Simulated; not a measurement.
# Rb2P8Pd2, r2SCAN: a self-consistent calculation at fixed positions

Program: an electronic-structure code (development build), plane waves with its own PAW datasets. The cell is a known structure type with other elements put in, then strained and with its atoms displaced. It was generated, and needn't be a real material.

## Input

Lengths are in Å, energies in eV and positions fractional. Keys for the starting density, mixing and convergence are left out.

```yaml
crystal:
  lattice:
    - [-0.155049, 6.676567, 0.04958]
    - [6.531875, -0.155049, 0.111487]
    - [3.081527, 3.213225, -6.109689]
  atoms:
    - { symbol: Rb, position: [0.242708, 0.245461, 0.519934] }
    - { symbol: Rb, position: [0.739629, 0.747071, 0.499093] }
    - { symbol: P, position: [0.78677, 0.282357, 0.75684] }
    - { symbol: P, position: [0.295371, 0.471302, 0.744988] }
    - { symbol: P, position: [0.462156, 0.957521, 0.774122] }
    - { symbol: P, position: [0.947458, 0.770325, 0.763356] }
    - { symbol: P, position: [0.719053, 0.558323, 0.236345] }
    - { symbol: P, position: [0.215744, 0.721984, 0.252984] }
    - { symbol: P, position: [0.045209, 0.229826, 0.223258] }
    - { symbol: P, position: [0.548495, 0.057648, 0.231095] }
    - { symbol: Pd, position: [0.493963, 0.004853, 0.00288] }
    - { symbol: Pd, position: [0.993019, 0.506951, 0.999313] }
kpoints:
  mp_grid: { grid: [3, 3, 3], shift: [0.0, 0.5, 0.0] }
magnetization:
  spin_polarized: false
scf:
  occupations: { method: fermi_dirac }
  lower_state_search: "off"
hamiltonian:
  pseudopotentials: { kind: paw }
  xc: r2scan
basis:
  ecutwfc: 500
```

## Result

- Free energy: -26585.4499 eV per cell, -2215.4542 eV per atom (its zero depends on the PAW datasets)
- Energy extrapolated to zero smearing: -26585.3098 eV per cell
- Valence electrons: 94
- k-points at the start of the run: 14
- Spin: not polarised

Electrons near each atom are the smooth valence density's integral over a sphere (radii in Å: Rb 1.40, P 1.39, Pd 1.40). The spheres may overlap, only waves up to 11 Å⁻¹ are summed, and the values aren't ionic charges.

| Atom | Electrons |
|---|---|
| Rb 1 | 7.66 |
| Rb 2 | 7.69 |
| P 3 | 4.37 |
| P 4 | 4.29 |
| P 5 | 4.90 |
| P 6 | 4.48 |
| P 7 | 4.44 |
| P 8 | 4.38 |
| P 9 | 4.40 |
| P 10 | 4.59 |
| Pd 11 | 18.50 |
| Pd 12 | 18.20 |

Long-wave Fourier components of the smooth valence density, as its integral over the cell times exp(-iG·r), in electrons:

| h k l | d, Å | Re | Im |
|---|---|---|---|
| 0 0 1 | 6.187 | 19.9 | 0.68 |
| 1 0 0 | 5.912 | -0.34 | 0.58 |
| 0 1 0 | 5.856 | -0.49 | 0.57 |
| 1 0 1 | 5.832 | 0.66 | 0.68 |
| 0 1 1 | 5.689 | 1.41 | -0.79 |
| 1 -1 0 | 4.778 | -24.1 | -1.81 |
| 1 1 1 | 4.557 | -24.1 | 0.01 |
| 1 -1 1 | 3.807 | -38.3 | -1.80 |
| 1 -1 -1 | 3.757 | -37.4 | -3.23 |
| 1 1 0 | 3.733 | -37.9 | -0.66 |
| 1 1 2 | 3.609 | -36.6 | 0.47 |
| 0 1 -1 | 3.542 | 0.01 | 0.28 |
| 1 0 -1 | 3.534 | -0.42 | 0.28 |
| 1 0 2 | 3.483 | -1.19 | 0.11 |

This state isn't known to be the ground state.
